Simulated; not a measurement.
# Cs2Ta2I6, PBE: a self-consistent calculation at fixed positions

Program: an electronic-structure code (development build), plane waves with its own PAW datasets. The cell is a crystal's, with a point defect. It was generated, and needn't be a real material.

## Input

Lengths are in Å, energies in eV and positions fractional. Keys for the starting density, mixing and convergence are left out.

```yaml
crystal:
  lattice:
    - [7.986825, 0.286644, 0.096073]
    - [-3.745171, 6.99426, -0.277426]
    - [0.081621, -0.225031, 6.826476]
  atoms:
    - { symbol: Cs, position: [0.309869, 0.650997, 0.759893] }
    - { symbol: Cs, position: [0.676054, 0.334974, 0.253324] }
    - { symbol: Ta, position: [0.150621, 0.829014, 0.263987] }
    - { symbol: I, position: [0.328369, 0.167172, 0.766978] }
    - { symbol: I, position: [0.174703, 0.332476, 0.265783] }
    - { symbol: I, position: [0.840276, 0.168739, 0.739547] }
    - { symbol: I, position: [0.663516, 0.835701, 0.256989] }
    - { symbol: I, position: [0.82539, 0.662464, 0.743589] }
    - { symbol: Ta, position: [0.998812, 0.996081, 0.991505] }
    - { symbol: I, position: [0.99493, 0.98185, 0.482205] }
kpoints:
  mp_grid: { grid: [3, 3, 3], shift: [0.0, 0.5, 0.5] }
magnetization:
  spin_polarized: true
scf:
  occupations: { method: fermi_dirac, width: 0.0344 }
hamiltonian:
  pseudopotentials: { kind: paw }
  xc: pbe
total_charge: 1
basis:
  ecutwfc: 420
```

## Result

- Free energy: -76288.8008 eV per cell, -7628.8801 eV per atom (its zero depends on the PAW datasets)
- Energy extrapolated to zero smearing: -76288.7931 eV per cell
- Valence electrons: 145
- k-points at the start of the run: 14
- Spin: collinear
- Total spin moment of the cell: about 3.0 μB

Electrons near each atom are the smooth valence density's integral over a sphere (radii in Å: Cs 1.40, Ta 1.40, I 1.40). The spheres may overlap, only waves up to 11 Å⁻¹ are summed, and the values aren't ionic charges. The spin moments are the program's own, from other spheres that don't overlap.

| Atom | Electrons | Spin moment, μB |
|---|---|---|
| Cs 1 | 6.66 | 0.00 |
| Cs 2 | 6.67 | 0.02 |
| Ta 3 | 11.02 | 0.85 |
| I 4 | 15.10 | 0.01 |
| I 5 | 15.09 | -0.01 |
| I 6 | 15.16 | 0.00 |
| I 7 | 15.10 | -0.02 |
| I 8 | 15.11 | 0.01 |
| Ta 9 | 10.88 | 0.84 |
| I 10 | 15.29 | -0.06 |

Long-wave Fourier components of the smooth valence density, as its integral over the cell times exp(-iG·r), in electrons:

| h k l | d, Å | Re | Im |
|---|---|---|---|
| 1 0 0 | 7.176 | 34.3 | 3.73 |
| 0 1 0 | 7.112 | 31.3 | -2.26 |
| 0 0 1 | 6.814 | -6.60 | 2.97 |
| 1 -1 0 | 6.749 | 37.8 | 2.10 |
| 0 1 -1 | 5.092 | -14.6 | -1.93 |
| 1 0 -1 | 4.963 | 3.40 | -3.70 |
| 1 -1 1 | 4.932 | 12.6 | -4.19 |
| 1 0 1 | 4.920 | -15.7 | -0.16 |
| 0 1 1 | 4.765 | 7.73 | -1.95 |
| 1 -1 -1 | 4.669 | -19.8 | 1.82 |
| 1 1 0 | 4.210 | 1.47 | 2.56 |
| 2 -1 0 | 3.985 | 8.97 | -3.20 |
| 1 -2 0 | 3.952 | 8.56 | -1.89 |
| 1 1 -1 | 3.655 | -6.17 | -4.29 |

This state isn't known to be the ground state.
